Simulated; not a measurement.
# N8Al4Si4, a composed functional: a self-consistent calculation at fixed positions

Program: an electronic-structure code (development build), plane waves with its own PAW datasets. The cell is a known structure type with other elements put in, then strained and with its atoms displaced. It was generated, and needn't be a real material.

## Input

Lengths are in Å, energies in eV and positions fractional. Keys for the starting density, mixing and convergence are left out.

```yaml
crystal:
  lattice:
    - [5.093461, 0.005914, 0.000254]
    - [0.006829, 5.870306, -0.004558]
    - [0.000239, -0.003707, 4.774894]
  atoms:
    - { symbol: "N", position: [0.071769, 0.151524, 0.313855] }
    - { symbol: "N", position: [0.929333, 0.850561, 0.870928] }
    - { symbol: "N", position: [0.460081, 0.61255, 0.852835] }
    - { symbol: "N", position: [0.583019, 0.377518, 0.36951] }
    - { symbol: Al, position: [0.091291, 0.634673, 0.013065] }
    - { symbol: Al, position: [0.947852, 0.385094, 0.47969] }
    - { symbol: Al, position: [0.418469, 0.106738, 0.515609] }
    - { symbol: Al, position: [0.642966, 0.836588, 0.984227] }
    - { symbol: "N", position: [0.097797, 0.602612, 0.345508] }
    - { symbol: "N", position: [0.919478, 0.360608, 0.85738] }
    - { symbol: "N", position: [0.456871, 0.119553, 0.893144] }
    - { symbol: "N", position: [0.575736, 0.857206, 0.373847] }
    - { symbol: Si, position: [0.094718, 0.144144, 0.024868] }
    - { symbol: Si, position: [0.924399, 0.880587, 0.509672] }
    - { symbol: Si, position: [0.456893, 0.66216, 0.485247] }
    - { symbol: Si, position: [0.581489, 0.355306, 0.003152] }
kpoints:
  mp_grid: { grid: [4, 3, 4], shift: [0.5, 0.5, 0.0] }
magnetization:
  spin_polarized: false
scf:
  occupations: { method: fermi_dirac }
  lower_state_search: "off"
hamiltonian:
  pseudopotentials: { kind: paw }
  xc: { exchange: b88, correlation: vwn5 }
basis:
  ecutwfc: 420
```

## Result

- Free energy: -7953.1393 eV per cell, -497.0712 eV per atom (its zero depends on the PAW datasets)
- Energy extrapolated to zero smearing: -7953.0667 eV per cell
- Valence electrons: 68
- k-points at the start of the run: 24
- Spin: not polarised

Electrons near each atom are the smooth valence density's integral over a sphere (radii in Å: N 1.02, Al 1.40, Si 1.40). The spheres may overlap, only waves up to 11 Å⁻¹ are summed, and the values aren't ionic charges.

| Atom | Electrons |
|---|---|
| N 1 | 5.68 |
| N 2 | 5.57 |
| N 3 | 5.40 |
| N 4 | 5.31 |
| Al 5 | 4.66 |
| Al 6 | 4.81 |
| Al 7 | 3.65 |
| Al 8 | 4.83 |
| N 9 | 5.46 |
| N 10 | 5.35 |
| N 11 | 5.41 |
| N 12 | 5.68 |
| Si 13 | 6.26 |
| Si 14 | 4.68 |
| Si 15 | 6.32 |
| Si 16 | 5.82 |

Long-wave Fourier components of the smooth valence density, as its integral over the cell times exp(-iG·r), in electrons:

| h k l | d, Å | Re | Im |
|---|---|---|---|
| 0 1 0 | 5.870 | -1.38 | -0.02 |
| 1 0 0 | 5.093 | -0.46 | 1.85 |
| 0 0 1 | 4.775 | 1.40 | -1.68 |
| 1 1 0 | 3.852 | 0.52 | -1.25 |
| 1 -1 0 | 3.843 | 1.85 | 1.44 |
| 0 1 -1 | 3.707 | 2.35 | -3.36 |
| 0 1 1 | 3.701 | -0.62 | -2.58 |
| 1 0 1 | 3.484 | -1.27 | -1.04 |
| 1 0 -1 | 3.483 | 3.31 | 1.77 |
| 1 1 -1 | 2.999 | 0.34 | -0.12 |
| 1 1 1 | 2.997 | -1.05 | 1.33 |
| 1 -1 1 | 2.995 | 2.48 | -2.53 |
| 1 -1 -1 | 2.992 | -0.72 | -2.33 |
| 0 2 0 | 2.935 | -2.79 | 0.26 |

This state isn't known to be the ground state.
